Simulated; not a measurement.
# V4O6, a composed functional: a self-consistent calculation at fixed positions

Program: an electronic-structure code (development build), plane waves with its own PAW datasets. The cell is strained, with displaced atoms. It was generated, and needn't be a real material.

## Input

Lengths are in Å, energies in eV and positions fractional. Keys for the starting density, mixing and convergence are left out.

```yaml
crystal:
  lattice:
    - [5.53917454, -0.05239119, -0.12520119]
    - [3.22762022, 4.60507041, -0.01521341]
    - [3.16037328, 1.74443954, 4.1994103]
  atoms:
    - { symbol: V, position: [0.10226856, 0.09677023, 0.11086798] }
    - { symbol: V, position: [0.39334538, 0.4183253, 0.38518194] }
    - { symbol: V, position: [0.90097397, 0.91663523, 0.90229558] }
    - { symbol: V, position: [0.62236788, 0.58043049, 0.60211862] }
    - { symbol: O, position: [0.72276142, 0.78397692, 0.24469216] }
    - { symbol: O, position: [0.24406307, 0.69690662, 0.82123426] }
    - { symbol: O, position: [0.80651291, 0.26253043, 0.69029363] }
    - { symbol: O, position: [0.29694701, 0.2054454, 0.7438444] }
    - { symbol: O, position: [0.75054383, 0.30529778, 0.19308625] }
    - { symbol: O, position: [0.19692375, 0.74243139, 0.28495357] }
kpoints:
  mp_grid: { grid: [3, 3, 3], shift: [0, 0, 0] }
magnetization:
  spin_polarized: false
scf:
  occupations: { method: fermi_dirac }
hamiltonian:
  pseudopotentials: { kind: paw }
  xc:
    exchange: pbe
    correlation: pbe
    exx: { coeff: 0.292, omega: 0.264 }
basis:
  ecutwfc: 420
```

## Result

The hybrid ran on the mesh above. Its free energy and density were then corrected to a 4×4×4 mesh, by adding the change that a PBE run showed between the two meshes.

- Free energy: -15031.3003 eV per cell, -1503.1300 eV per atom (its zero depends on the PAW datasets)
- Valence electrons: 88
- k-points at the start of the run: 14
- Spin: not polarised

Electrons near each atom are the smooth valence density's integral over a sphere (radii in Å: V 1.40, O 0.95). The spheres may overlap, only waves up to 11 Å⁻¹ are summed, and the values aren't ionic charges.

| Atom | Electrons |
|---|---|
| V 1 | 16.15 |
| V 2 | 16.72 |
| V 3 | 16.78 |
| V 4 | 16.57 |
| O 5 | 6.37 |
| O 6 | 6.12 |
| O 7 | 6.71 |
| O 8 | 6.19 |
| O 9 | 6.22 |
| O 10 | 6.58 |

Long-wave Fourier components of the smooth valence density, as its integral over the cell times exp(-iG·r), in electrons:

| h k l | d, Å | Re | Im |
|---|---|---|---|
| 1 1 1 | 4.693 | 2.95 | 0.59 |
| 1 0 0 | 4.314 | 2.46 | 0.67 |
| 0 1 0 | 4.259 | -2.24 | -0.65 |
| 0 0 1 | 4.247 | 1.32 | -1.70 |
| 0 1 1 | 3.866 | 23.4 | 1.61 |
| 1 1 0 | 3.792 | 22.1 | -0.50 |
| 1 0 1 | 3.694 | 17.8 | -1.49 |
| 1 2 1 | 2.797 | -31.4 | 1.87 |
| 2 1 1 | 2.759 | -33.1 | 2.02 |
| 1 1 2 | 2.751 | -32.9 | 1.10 |
| 1 0 -1 | 2.626 | 21.4 | -1.18 |
| 1 -1 0 | 2.598 | 21.3 | -1.25 |
| 0 1 -1 | 2.546 | 20.0 | 0.41 |
| 1 2 2 | 2.419 | 0.52 | 3.06 |

This state isn't known to be the ground state.
